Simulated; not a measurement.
# La2Ni2As2O2, PBE0: a self-consistent calculation at fixed positions

Program: an electronic-structure code (development build), plane waves with its own PAW datasets. The cell is a known structure type with other elements put in, at an estimated volume. It was generated, and needn't be a real material.

## Input

Lengths are in Å, energies in eV and positions fractional. Keys for the starting density, mixing and convergence are left out.

```yaml
crystal:
  lattice:
    - [4.074289, 0.0, 0.0]
    - [0.0, 4.074289, 0.0]
    - [0.0, 0.0, 8.825289]
  atoms:
    - { symbol: La, position: [0.25, 0.25, 0.14154] }
    - { symbol: La, position: [0.75, 0.75, 0.85846] }
    - { symbol: Ni, position: [0.75, 0.25, 0.5] }
    - { symbol: Ni, position: [0.25, 0.75, 0.5] }
    - { symbol: As, position: [0.25, 0.25, 0.6512] }
    - { symbol: As, position: [0.75, 0.75, 0.3488] }
    - { symbol: O, position: [0.75, 0.25, 0.0] }
    - { symbol: O, position: [0.25, 0.75, 0.0] }
kpoints:
  mp_grid: { grid: [3, 3, 1], shift: [0, 0, 0] }
magnetization:
  spin_polarized: false
scf:
  occupations: { method: fermi_dirac }
hamiltonian:
  pseudopotentials: { kind: paw }
  xc: pbe0
total_charge: -2
basis:
  ecutwfc: 420
```

## Result

The hybrid ran on the mesh above. Its free energy and density were then corrected to a 5×5×2 mesh, by adding the change that a PBE run showed between the two meshes.

- Free energy: -35017.1308 eV per cell, -4377.1414 eV per atom (its zero depends on the PAW datasets)
- Valence electrons: 102
- k-points at the start of the run: 3
- Spin: not polarised

Electrons near each atom are the smooth valence density's integral over a sphere (radii in Å: La 1.40, Ni 1.38, As 1.40, O 0.95). The spheres may overlap, only waves up to 11 Å⁻¹ are summed, and the values aren't ionic charges.

| Atom | Electrons |
|---|---|
| La 1 | 8.35 |
| La 2 | 8.35 |
| Ni 3 | 17.83 |
| Ni 4 | 17.83 |
| As 5 | 14.33 |
| As 6 | 14.33 |
| O 7 | 5.80 |
| O 8 | 5.80 |

Long-wave Fourier components of the smooth valence density, as its integral over the cell times exp(-iG·r), in electrons:

| h k l | d, Å | Re | Im |
|---|---|---|---|
| 0 0 1 | 8.825 | -27.7 | 0.00 |
| 0 0 2 | 4.413 | 31.5 | 0.00 |
| 0 1 1 | 3.699 | 10.2 | 0.00 |
| 0 1 -1 | 3.699 | -10.2 | 0.00 |
| 1 0 1 | 3.699 | 10.2 | 0.00 |
| 1 0 -1 | 3.699 | -10.2 | 0.00 |
| 0 1 2 | 2.993 | -26.8 | 0.00 |
| 0 1 -2 | 2.993 | 26.8 | 0.00 |
| 1 0 2 | 2.993 | -26.8 | 0.00 |
| 1 0 -2 | 2.993 | 26.8 | 0.00 |
| 0 0 3 | 2.942 | -5.90 | 0.00 |
| 1 1 0 | 2.881 | 8.80 | 0.00 |
| 1 -1 0 | 2.881 | -8.80 | 0.00 |
| 1 1 1 | 2.739 | -10.9 | 0.00 |

This state isn't known to be the ground state.
